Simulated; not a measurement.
# Ce2Te2, PBE: a self-consistent calculation at fixed positions

Program: an electronic-structure code (development build), plane waves with its own PAW datasets. The cell is strained, with displaced atoms. It was generated, and needn't be a real material.

## Input

Lengths are in Å, energies in eV and positions fractional. Keys for the starting density, mixing and convergence are left out.

```yaml
crystal:
  lattice:
    - [-6.360413, 3.149971, 3.349739]
    - [3.155652, 0.032887, 3.267743]
    - [3.229857, 3.290591, -0.041319]
  atoms:
    - { symbol: Ce, position: [0.001085, 0.032308, 0.974445] }
    - { symbol: Ce, position: [0.467194, 0.513522, 0.492114] }
    - { symbol: Te, position: [0.22591, 0.705811, 0.723941] }
    - { symbol: Te, position: [0.719789, 0.284035, 0.217928] }
kpoints:
  mp_grid: { grid: [3, 5, 5], shift: [0.0, 0.5, 0.5] }
magnetization:
  spin_polarized: true
scf:
  occupations: { method: fermi_dirac }
hamiltonian:
  pseudopotentials: { kind: paw }
  xc: pbe
basis:
  ecutwfc: 420
```

## Result

- Free energy: -27116.3329 eV per cell, -6779.0832 eV per atom (its zero depends on the PAW datasets)
- Energy extrapolated to zero smearing: -27116.1018 eV per cell
- Valence electrons: 56
- k-points at the start of the run: 38
- Spin: collinear
- Total spin moment of the cell: about 2.5 μB

Electrons near each atom are the smooth valence density's integral over a sphere (radii in Å: Ce 1.40, Te 1.40). The spheres may overlap, only waves up to 11 Å⁻¹ are summed, and the values aren't ionic charges. The spin moments are the program's own, from other spheres that don't overlap.

| Atom | Electrons | Spin moment, μB |
|---|---|---|
| Ce 1 | 9.33 | 1.09 |
| Ce 2 | 9.35 | 1.06 |
| Te 3 | 14.30 | -0.02 |
| Te 4 | 14.20 | -0.02 |

Long-wave Fourier components of the smooth valence density, as its integral over the cell times exp(-iG·r), in electrons:

| h k l | d, Å | Re | Im |
|---|---|---|---|
| 1 0 0 | 7.452 | -0.34 | -2.23 |
| 0 0 1 | 3.957 | 0.35 | 0.80 |
| 0 1 0 | 3.935 | -5.74 | -0.98 |
| 1 -1 -1 | 3.866 | 5.75 | -1.62 |
| 1 0 -1 | 3.811 | -9.99 | 0.21 |
| 0 1 1 | 3.747 | -8.73 | -5.16 |
| 2 0 0 | 3.726 | -9.06 | -5.06 |
| 1 -1 0 | 3.694 | -9.21 | 0.03 |
| 1 1 0 | 3.298 | 29.9 | 3.51 |
| 1 0 1 | 3.246 | 29.0 | 9.04 |
| 2 -1 -1 | 3.185 | 28.4 | 4.73 |
| 2 0 -1 | 3.017 | 0.61 | -2.44 |
| 1 1 1 | 2.994 | -3.56 | -2.49 |
| 2 -1 0 | 2.912 | 5.38 | 0.30 |

This state isn't known to be the ground state. An open f shell has many self-consistent states, and a run often ends in a higher one.
